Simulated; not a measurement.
# Pr3InN, r2SCAN +U: a self-consistent calculation at fixed positions

Program: an electronic-structure code (development build), plane waves with its own PAW datasets. The cell is a known structure type with other elements put in, at an estimated volume. It was generated, and needn't be a real material.

## Input

Lengths are in Å, energies in eV and positions fractional. Keys for the starting density, mixing and convergence are left out.

```yaml
crystal:
  lattice:
    - [4.92090557, 0.0, 0.0]
    - [0.0, 4.92090557, 0.0]
    - [0.0, 0.0, 4.92090557]
  atoms:
    - { symbol: Pr, position: [0.5, 0.5, 0.0], spin: 2.0 }
    - { symbol: Pr, position: [0.0, 0.5, 0.5], spin: 2.0 }
    - { symbol: Pr, position: [0.5, 0.0, 0.5], spin: 2.0 }
    - { symbol: In, position: [0.0, 0.0, 0.0], spin: 0.0 }
    - { symbol: "N", position: [0.5, 0.5, 0.5], spin: 0.0 }
kpoints:
  mp_grid: { grid: [4, 4, 4], shift: [0.0, 0.0, 0.0] }
magnetization:
  spin_polarized: true
scf:
  occupations: { method: cold, width: 0.0163 }
hamiltonian:
  pseudopotentials: { kind: paw }
  xc: r2scan
  hubbard:
    projectors: all-electron-ortho-atomic
    sites: [{ species: Pr, l: f, u_eff: 6.25 }]
basis:
  ecutwfc: 500
```

## Result

- Free energy: -26846.3485 eV per cell, -5369.2697 eV per atom (its zero depends on the PAW datasets)
- Energy extrapolated to zero smearing: -26846.3485 eV per cell
- Valence electrons: 57
- k-points at the start of the run: 36 (the crystal's symmetry wasn't imposed)
- Spin: collinear
- Total spin moment of the cell: about 6.6 μB

Electrons near each atom are the smooth valence density's integral over a sphere (radii in Å: Pr 1.40, In 1.40, N 1.02). The spheres may overlap, only waves up to 11 Å⁻¹ are summed, and the values aren't ionic charges. The spin moments are the program's own, from other spheres that don't overlap.

| Atom | Electrons | Spin moment, μB |
|---|---|---|
| Pr 1 | 10.49 | 1.98 |
| Pr 2 | 10.49 | 1.98 |
| Pr 3 | 10.49 | 1.98 |
| In 4 | 11.58 | -0.07 |
| N 5 | 4.95 | -0.08 |

Long-wave Fourier components of the smooth valence density, as its integral over the cell times exp(-iG·r), in electrons:

| h k l | d, Å | Re | Im |
|---|---|---|---|
| 0 0 1 | 4.921 | -3.08 | 0.00 |
| 0 1 0 | 4.921 | -3.08 | 0.00 |
| 1 0 0 | 4.921 | -3.08 | 0.00 |
| 0 1 1 | 3.480 | 5.77 | 0.00 |
| 0 1 -1 | 3.480 | 5.77 | 0.00 |
| 1 0 1 | 3.480 | 5.77 | 0.00 |
| 1 0 -1 | 3.480 | 5.77 | 0.00 |
| 1 1 0 | 3.480 | 5.77 | 0.00 |
| 1 -1 0 | 3.480 | 5.77 | 0.00 |
| 1 1 1 | 2.841 | 19.2 | 0.00 |
| 1 1 -1 | 2.841 | 19.2 | 0.00 |
| 1 -1 1 | 2.841 | 19.2 | 0.00 |
| 1 -1 -1 | 2.841 | 19.2 | 0.00 |
| 0 0 2 | 2.461 | 21.1 | 0.00 |

This state isn't known to be the ground state. An open f shell has many self-consistent states, and a run often ends in a higher one.
